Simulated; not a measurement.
# PaNa3F8, r2SCAN: a self-consistent calculation at fixed positions

Program: an electronic-structure code (development build), plane waves with its own PAW datasets. The cell is strained, with displaced atoms. It was generated, and needn't be a real material.

## Input

Lengths are in Å, energies in eV and positions fractional. Keys for the starting density, mixing and convergence are left out.

```yaml
crystal:
  lattice:
    - [-0.04211, 5.472827, -0.004589]
    - [5.455471, -0.04211, -0.000833]
    - [2.707511, 2.719932, -5.488883]
  atoms:
    - { symbol: Pa, position: [0.009413, 0.016776, 0.998073] }
    - { symbol: Na, position: [0.265171, 0.766802, 0.498324] }
    - { symbol: Na, position: [0.723845, 0.263681, 0.508359] }
    - { symbol: Na, position: [0.491521, 0.509425, 0.997789] }
    - { symbol: F, position: [0.347958, 0.332946, 0.777337] }
    - { symbol: F, position: [0.345306, 0.878092, 0.788438] }
    - { symbol: F, position: [0.895422, 0.876288, 0.766798] }
    - { symbol: F, position: [0.908928, 0.349268, 0.766514] }
    - { symbol: F, position: [0.658104, 0.120662, 0.245164] }
    - { symbol: F, position: [0.636725, 0.644234, 0.256136] }
    - { symbol: F, position: [0.113588, 0.654588, 0.238075] }
    - { symbol: F, position: [0.113851, 0.109136, 0.239964] }
kpoints:
  mp_grid: { grid: [4, 4, 4], shift: [0.5, 0.0, 0.5] }
magnetization:
  spin_polarized: false
scf:
  occupations: { method: fermi_dirac }
  lower_state_search: "off"
hamiltonian:
  pseudopotentials: { kind: paw }
  xc: r2scan
basis:
  ecutwfc: 500
```

## Result

- Free energy: -24621.1184 eV per cell, -2051.7599 eV per atom (its zero depends on the PAW datasets)
- Energy extrapolated to zero smearing: -24621.1184 eV per cell
- Valence electrons: 96
- k-points at the start of the run: 32
- Spin: not polarised

Electrons near each atom are the smooth valence density's integral over a sphere (radii in Å: Pa 1.40, Na 1.40, F 0.96). The spheres may overlap, only waves up to 11 Å⁻¹ are summed, and the values aren't ionic charges.

| Atom | Electrons |
|---|---|
| Pa 1 | 9.85 |
| Na 2 | 8.31 |
| Na 3 | 8.32 |
| Na 4 | 8.28 |
| F 5 | 6.81 |
| F 6 | 6.78 |
| F 7 | 6.74 |
| F 8 | 6.78 |
| F 9 | 6.76 |
| F 10 | 6.74 |
| F 11 | 6.75 |
| F 12 | 6.77 |

Long-wave Fourier components of the smooth valence density, as its integral over the cell times exp(-iG·r), in electrons:

| h k l | d, Å | Re | Im |
|---|---|---|---|
| 0 0 1 | 5.486 | 5.92 | 0.10 |
| 1 0 1 | 4.900 | 7.19 | -1.57 |
| 1 0 0 | 4.894 | 3.69 | -2.25 |
| 0 1 1 | 4.885 | 5.53 | -0.38 |
| 0 1 0 | 4.884 | 4.94 | -0.25 |
| 1 -1 0 | 3.893 | 0.33 | -1.11 |
| 1 1 1 | 3.834 | -0.17 | -2.44 |
| 1 -1 1 | 3.177 | 24.9 | 2.52 |
| 1 -1 -1 | 3.174 | 24.2 | 2.37 |
| 1 1 2 | 3.145 | 26.5 | -2.49 |
| 1 1 0 | 3.140 | 25.8 | -2.14 |
| 1 0 2 | 3.043 | -6.35 | -2.19 |
| 1 0 -1 | 3.038 | -3.75 | -3.38 |
| 0 1 2 | 3.038 | -6.57 | 0.52 |

This state isn't known to be the ground state.
